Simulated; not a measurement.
# Li2B2O4, r2SCAN: a self-consistent calculation at fixed positions

Program: an electronic-structure code (development build), plane waves with its own PAW datasets. The cell is strained, with displaced atoms. It was generated, and needn't be a real material.

## Input

Lengths are in Å, energies in eV and positions fractional. Keys for the starting density, mixing and convergence are left out.

```yaml
crystal:
  lattice:
    - [0.011325, 4.224736, -0.0031]
    - [4.238292, 0.011325, 0.001992]
    - [2.123263, 2.120436, -3.280497]
  atoms:
    - { symbol: Li, position: [0.498889, 0.500111, 0.005129] }
    - { symbol: Li, position: [0.255748, 0.747503, 0.504684] }
    - { symbol: B, position: [0.996156, 0.00216, 0.004751] }
    - { symbol: B, position: [0.753571, 0.253405, 0.495077] }
    - { symbol: O, position: [0.384222, 0.273618, 0.739132] }
    - { symbol: O, position: [0.741188, 0.124996, 0.240542] }
    - { symbol: O, position: [0.872379, 0.969238, 0.755572] }
    - { symbol: O, position: [0.02803, 0.618047, 0.264657] }
kpoints:
  mp_grid: { grid: [5, 5, 6], shift: [0.0, 0.0, 0.0] }
magnetization:
  spin_polarized: false
scf:
  occupations: { method: fermi_dirac }
  lower_state_search: "off"
hamiltonian:
  pseudopotentials: { kind: paw }
  xc: r2scan
basis:
  ecutwfc: 500
```

## Result

- Free energy: -3007.6363 eV per cell, -375.9545 eV per atom (its zero depends on the PAW datasets)
- Energy extrapolated to zero smearing: -3007.6363 eV per cell
- Valence electrons: 36
- k-points at the start of the run: 76
- Spin: not polarised

Electrons near each atom are the smooth valence density's integral over a sphere (radii in Å: Li 1.40, B 1.15, O 0.95). The spheres may overlap, only waves up to 11 Å⁻¹ are summed, and the values aren't ionic charges.

| Atom | Electrons |
|---|---|
| Li 1 | 3.52 |
| Li 2 | 3.55 |
| B 3 | 4.95 |
| B 4 | 5.00 |
| O 5 | 6.03 |
| O 6 | 6.07 |
| O 7 | 6.00 |
| O 8 | 6.00 |

Long-wave Fourier components of the smooth valence density, as the integral over the cell of the density times exp(-iG·r), in electrons:

| h k l | d, Å | Re | Im |
|---|---|---|---|
| 0 1 0 | 3.561 | 3.30 | -3.51 |
| 0 1 1 | 3.558 | 3.91 | 3.53 |
| 1 0 1 | 3.554 | 3.23 | -3.45 |
| 1 0 0 | 3.550 | 3.71 | 3.76 |
| 0 0 1 | 3.280 | -0.32 | -0.06 |
| 1 1 1 | 3.000 | 0.06 | -0.51 |
| 1 -1 0 | 2.984 | 0.00 | 0.44 |
| 1 1 2 | 2.214 | 4.13 | -11.8 |
| 1 1 0 | 2.213 | 4.57 | 11.4 |
| 1 -1 1 | 2.209 | 5.13 | 11.6 |
| 1 -1 -1 | 2.205 | 3.63 | -10.6 |
| 0 2 1 | 2.119 | -4.45 | -0.41 |
| 2 0 1 | 2.112 | -4.51 | 0.27 |
| 0 1 -1 | 1.944 | -2.83 | -3.81 |

This state isn't known to be the ground state.
